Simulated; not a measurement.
# In2Te4K2, LDA: a self-consistent calculation at fixed positions

Program: an electronic-structure code (development build), plane waves with its own PAW datasets. The cell is a known structure type with other elements put in, at an estimated volume, with no exact symmetry. It was generated, and needn't be a real material.

## Input

Lengths are in Å, energies in eV and positions fractional. Keys for the starting density, mixing and convergence are left out.

```yaml
crystal:
  lattice:
    - [-4.32579721, 4.35405897, 3.59104484]
    - [4.4529424, -4.30437559, 3.68035127]
    - [4.3870322, 4.36561057, -3.5337641]
  atoms:
    - { symbol: In, position: [0.776235, 0.261368, 0.501941] }
    - { symbol: In, position: [0.244068, 0.764414, 0.494265] }
    - { symbol: Te, position: [0.689516, 0.161155, 0.833869] }
    - { symbol: Te, position: [0.188745, 0.327022, 0.513307] }
    - { symbol: Te, position: [0.320547, 0.84891, 0.142191] }
    - { symbol: Te, position: [0.804768, 0.66711, 0.496295] }
    - { symbol: K, position: [0.262863, 0.293273, 0.008681] }
    - { symbol: K, position: [0.751655, 0.7548, 0.035263] }
kpoints:
  mp_grid: { grid: [3, 3, 3], shift: [0.0, 0.0, 0.0] }
magnetization:
  spin_polarized: false
scf:
  occupations: { method: tetrahedron }
  lower_state_search: "off"
hamiltonian:
  pseudopotentials: { kind: paw }
  xc: lda
basis:
  ecutwfc: 420
```

## Result

- Free energy: -41220.7225 eV per cell, -5152.5903 eV per atom (its zero depends on the PAW datasets)
- Valence electrons: 108
- k-points at the start of the run: 14
- Spin: not polarised

Electrons near each atom are the smooth valence density's integral over a sphere (radii in Å: In 1.40, Te 1.40, K 1.40). The spheres may overlap, only waves up to 11 Å⁻¹ are summed, and the values aren't ionic charges.

| Atom | Electrons |
|---|---|
| In 1 | 11.48 |
| In 2 | 11.40 |
| Te 3 | 14.14 |
| Te 4 | 14.13 |
| Te 5 | 14.11 |
| Te 6 | 14.12 |
| K 7 | 7.82 |
| K 8 | 7.82 |

Long-wave Fourier components of the smooth valence density, as the integral over the cell of the density times exp(-iG·r), in electrons:

| h k l | d, Å | Re | Im |
|---|---|---|---|
| 0 0 1 | 6.248 | -19.5 | -0.32 |
| 1 -1 0 | 6.164 | -16.6 | 1.23 |
| 0 1 0 | 5.709 | 0.49 | -0.47 |
| 1 0 0 | 5.619 | 0.48 | 0.42 |
| 0 1 -1 | 5.547 | -1.89 | 1.75 |
| 1 0 -1 | 5.522 | -0.11 | -2.12 |
| 1 -1 -1 | 4.418 | 7.30 | 3.54 |
| 1 -1 1 | 4.359 | -1.80 | -0.68 |
| 1 1 -1 | 3.634 | 15.1 | 1.86 |
| 0 1 1 | 3.533 | 32.5 | 0.93 |
| 1 0 1 | 3.497 | -29.0 | -0.84 |
| 1 -2 0 | 3.485 | -39.7 | -0.91 |
| 1 -2 1 | 3.433 | 23.7 | -0.62 |
| 1 0 -2 | 3.427 | 28.8 | -3.63 |

This state isn't known to be the ground state.
